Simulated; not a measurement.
# Ba2CeMoO6, a composed functional: a self-consistent calculation at fixed positions

Program: an electronic-structure code (development build), plane waves with its own PAW datasets. The cell is a known structure type with other elements put in, then strained and with its atoms displaced. It was generated, and needn't be a real material.

## Input

Lengths are in Å, energies in eV and positions fractional. Keys for the starting density, mixing and convergence are left out.

```yaml
crystal:
  lattice:
    - [0.022272, 4.251712, 4.266671]
    - [4.240938, 0.017254, 4.271689]
    - [4.245704, 4.261496, 0.012487]
  atoms:
    - { symbol: Ba, position: [0.230075, 0.238761, 0.256001] }
    - { symbol: Ba, position: [0.760172, 0.726133, 0.772286] }
    - { symbol: Ce, position: [0.009206, 0.990255, 0.993273] }
    - { symbol: Mo, position: [0.48203, 0.500975, 0.529156] }
    - { symbol: O, position: [0.721585, 0.27621, 0.26417] }
    - { symbol: O, position: [0.311874, 0.713695, 0.270001] }
    - { symbol: O, position: [0.297373, 0.723211, 0.718894] }
    - { symbol: O, position: [0.705928, 0.26825, 0.773654] }
    - { symbol: O, position: [0.245206, 0.251591, 0.743192] }
    - { symbol: O, position: [0.742162, 0.739133, 0.235056] }
kpoints:
  mp_grid: { grid: [4, 4, 4], shift: [0.5, 0.5, 0.5] }
magnetization:
  spin_polarized: false
scf:
  occupations: { method: fermi_dirac, width: 0.0262 }
  lower_state_search: "off"
hamiltonian:
  pseudopotentials: { kind: paw }
  xc: { exchange: { slater: 0.79, b88: 0.21 }, correlation: lyp }
basis:
  ecutwfc: 420
```

## Result

- Free energy: -26070.1540 eV per cell, -2607.0154 eV per atom (its zero depends on the PAW datasets)
- Energy extrapolated to zero smearing: -26070.1419 eV per cell
- Valence electrons: 82
- k-points at the start of the run: 32
- Spin: not polarised

Electrons near each atom are the smooth valence density's integral over a sphere (radii in Å: Ba 1.40, Ce 1.40, Mo 1.40, O 0.95). The spheres may overlap, only waves up to 11 Å⁻¹ are summed, and the values aren't ionic charges.

| Atom | Electrons |
|---|---|
| Ba 1 | 7.34 |
| Ba 2 | 7.35 |
| Ce 3 | 9.67 |
| Mo 4 | 13.76 |
| O 5 | 5.61 |
| O 6 | 5.70 |
| O 7 | 5.81 |
| O 8 | 5.67 |
| O 9 | 5.66 |
| O 10 | 5.62 |

Long-wave Fourier components of the smooth valence density, as its integral over the cell times exp(-iG·r), in electrons:

| h k l | d, Å | Re | Im |
|---|---|---|---|
| 1 1 1 | 4.925 | -7.16 | 1.16 |
| 0 0 1 | 4.906 | -2.94 | 2.04 |
| 0 1 0 | 4.898 | -7.26 | 0.30 |
| 1 0 0 | 4.890 | -7.66 | -1.14 |
| 1 1 0 | 4.263 | 16.4 | -1.81 |
| 1 0 1 | 4.248 | 17.3 | 2.85 |
| 0 1 1 | 4.232 | 16.6 | -1.71 |
| 2 1 1 | 3.012 | 11.0 | 0.15 |
| 1 2 1 | 3.010 | 10.3 | -1.22 |
| 1 1 2 | 3.008 | 10.1 | 2.05 |
| 0 1 -1 | 3.006 | 10.0 | 0.95 |
| 1 0 -1 | 2.997 | 9.66 | 4.46 |
| 1 -1 0 | 2.989 | 11.5 | 1.29 |
| 2 2 1 | 2.574 | -3.69 | 0.64 |

This state isn't known to be the ground state.
